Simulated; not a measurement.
# LaFe2As2O2, PBE with spin-orbit coupling: a self-consistent calculation at fixed positions

Program: an electronic-structure code (development build), plane waves with its own PAW datasets. The cell is a crystal's, with a point defect. It was generated, and needn't be a real material.

## Input

Lengths are in Å, energies in eV and positions fractional. Keys for the starting density, mixing and convergence are left out.

```yaml
crystal:
  lattice:
    - [4.067275, 0.068633, 0.059154]
    - [0.068633, 4.00984, -0.090021]
    - [0.128132, -0.194994, 8.595894]
  atoms:
    - { symbol: La, position: [0.239559, 0.221391, 0.16064] }
    - { symbol: Fe, position: [0.730801, 0.23637, 0.50106], spin: 4, spin_axis: [0.0149, -0.02268, 0.99963] }
    - { symbol: Fe, position: [0.306885, 0.763615, 0.518236], spin: -4, spin_axis: [0.0149, -0.02268, 0.99963] }
    - { symbol: As, position: [0.257296, 0.338257, 0.650663] }
    - { symbol: As, position: [0.774623, 0.749849, 0.372868] }
    - { symbol: O, position: [0.734606, 0.291011, 0.004013] }
    - { symbol: O, position: [0.313089, 0.698401, 0.977792] }
kpoints:
  mp_grid: { grid: [5, 5, 2], shift: [0.0, 0.5, 0.0] }
magnetization:
  noncollinear: true
  spin_orbit: true
scf:
  occupations: { method: fermi_dirac }
hamiltonian:
  pseudopotentials: { kind: paw_fr }
  xc: pbe
total_charge: 1
basis:
  ecutwfc: 420
```

## Result

- Free energy: -26070.2921 eV per cell, -3724.3274 eV per atom (its zero depends on the PAW datasets)
- Energy extrapolated to zero smearing: -26070.1978 eV per cell
- Valence electrons: 84
- k-points at the start of the run: 50
- Spin: spinor wavefunctions
- Total spin moment of the cell: about (1.1, 0.1, 1.7) μB

Electrons near each atom are the smooth valence density's integral over a sphere (radii in Å: La 1.40, Fe 1.40, As 1.40, O 0.95). The spheres may overlap, only waves up to 11 Å⁻¹ are summed, and the values aren't ionic charges. The spin moments are the program's own, under a smooth weight round each atom that overlaps its neighbours', so an atom can show some of a neighbour's spin and they needn't add up to the total.

| Atom | Electrons | Spin moment (x, y, z), μB |
|---|---|---|
| La 1 | 8.09 | 0.00, 0.00, 0.00 |
| Fe 2 | 15.85 | 0.73, -0.01, 1.83 |
| Fe 3 | 15.95 | -0.67, 0.01, -1.68 |
| As 4 | 14.16 | -0.01, 0.00, -0.02 |
| As 5 | 14.43 | 0.01, 0.00, 0.03 |
| O 6 | 5.32 | 0.45, 0.07, 0.68 |
| O 7 | 5.26 | 0.53, 0.08, 0.81 |

Long-wave Fourier components of the smooth valence density, as its integral over the cell times exp(-iG·r), in electrons:

| h k l | d, Å | Re | Im |
|---|---|---|---|
| 0 0 1 | 8.586 | -31.7 | -4.05 |
| 0 0 2 | 4.293 | 29.8 | -6.90 |
| 1 0 0 | 4.064 | -7.00 | -4.80 |
| 0 1 0 | 4.005 | -5.78 | -4.06 |
| 1 0 1 | 3.718 | 17.4 | -7.13 |
| 0 1 -1 | 3.695 | -10.1 | 0.45 |
| 1 0 -1 | 3.631 | -11.6 | -1.57 |
| 0 1 1 | 3.567 | 8.10 | -10.5 |
| 0 1 -2 | 2.998 | 21.3 | -0.36 |
| 1 0 2 | 2.998 | -31.4 | 8.23 |
| 1 0 -2 | 2.907 | 16.2 | 3.52 |
| 1 1 0 | 2.904 | 8.04 | 2.68 |
| 0 1 2 | 2.864 | -19.1 | 7.16 |
| 0 0 3 | 2.862 | -0.92 | 1.21 |

This state isn't known to be the ground state.
